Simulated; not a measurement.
# NiCr2S3Hg, r2SCAN: a self-consistent calculation at fixed positions

Program: an electronic-structure code (development build), plane waves with its own PAW datasets. The cell is a crystal's, with a point defect. It was generated, and needn't be a real material.

## Input

Lengths are in Å, energies in eV and positions fractional. Keys for the starting density, mixing and convergence are left out.

```yaml
crystal:
  lattice:
    - [-0.002883, 3.506895, 0.010768]
    - [6.114325, -0.005007, 0.00715]
    - [-2.960242, 1.73833, -5.709357]
  atoms:
    - { symbol: Ni, position: [0.498131, 0.500838, 0.99406] }
    - { symbol: Cr, position: [0.244176, 0.768494, 0.522534] }
    - { symbol: Cr, position: [0.786605, 0.232903, 0.481553] }
    - { symbol: S, position: [0.860291, 0.478309, 0.263935] }
    - { symbol: S, position: [0.113851, 0.524499, 0.742398] }
    - { symbol: Hg, position: [0.364673, 0.942602, 0.244332] }
    - { symbol: S, position: [0.629816, 0.050023, 0.75333] }
kpoints:
  mp_grid: { grid: [5, 4, 3], shift: [0.0, 0.5, 0.0] }
magnetization:
  spin_polarized: false
scf:
  occupations: { method: methfessel_paxton, width: 0.0536 }
  lower_state_search: "off"
hamiltonian:
  pseudopotentials: { kind: paw }
  xc: r2scan
total_charge: 1
basis:
  ecutwfc: 500
```

## Result

- Free energy: -29165.7053 eV per cell, -4166.5293 eV per atom (its zero depends on the PAW datasets)
- Energy extrapolated to zero smearing: -29165.7046 eV per cell
- Valence electrons: 83
- k-points at the start of the run: 30
- Spin: not polarised

Electrons near each atom are the smooth valence density's integral over a sphere (radii in Å: Ni 1.38, Cr 1.40, S 1.32, Hg 1.40). The spheres may overlap, only waves up to 11 Å⁻¹ are summed, and the values aren't ionic charges.

| Atom | Electrons |
|---|---|
| Ni 1 | 17.49 |
| Cr 2 | 13.19 |
| Cr 3 | 13.28 |
| S 4 | 5.25 |
| S 5 | 5.27 |
| Hg 6 | 18.80 |
| S 7 | 5.25 |

Long-wave Fourier components of the smooth valence density, as its integral over the cell times exp(-iG·r), in electrons:

| h k l | d, Å | Re | Im |
|---|---|---|---|
| 0 0 1 | 5.711 | -7.77 | -11.6 |
| 0 1 0 | 5.426 | -2.36 | 4.70 |
| 0 1 -1 | 5.354 | -20.6 | 12.4 |
| 1 0 0 | 3.358 | -18.4 | -8.08 |
| 1 0 1 | 3.347 | -23.0 | 6.12 |
| 0 1 1 | 3.255 | -13.1 | -9.80 |
| 0 1 -2 | 3.209 | -26.6 | -1.85 |
| 0 2 -1 | 3.057 | 21.0 | 6.96 |
| 1 -1 1 | 3.044 | 21.6 | 7.22 |
| 1 1 0 | 3.040 | 23.7 | -11.5 |
| 0 0 2 | 2.856 | 11.6 | 0.03 |
| 0 2 0 | 2.713 | 10.2 | 6.14 |
| 1 -1 0 | 2.701 | -18.8 | -2.84 |
| 1 1 1 | 2.686 | -19.8 | 5.08 |

This state isn't known to be the ground state.
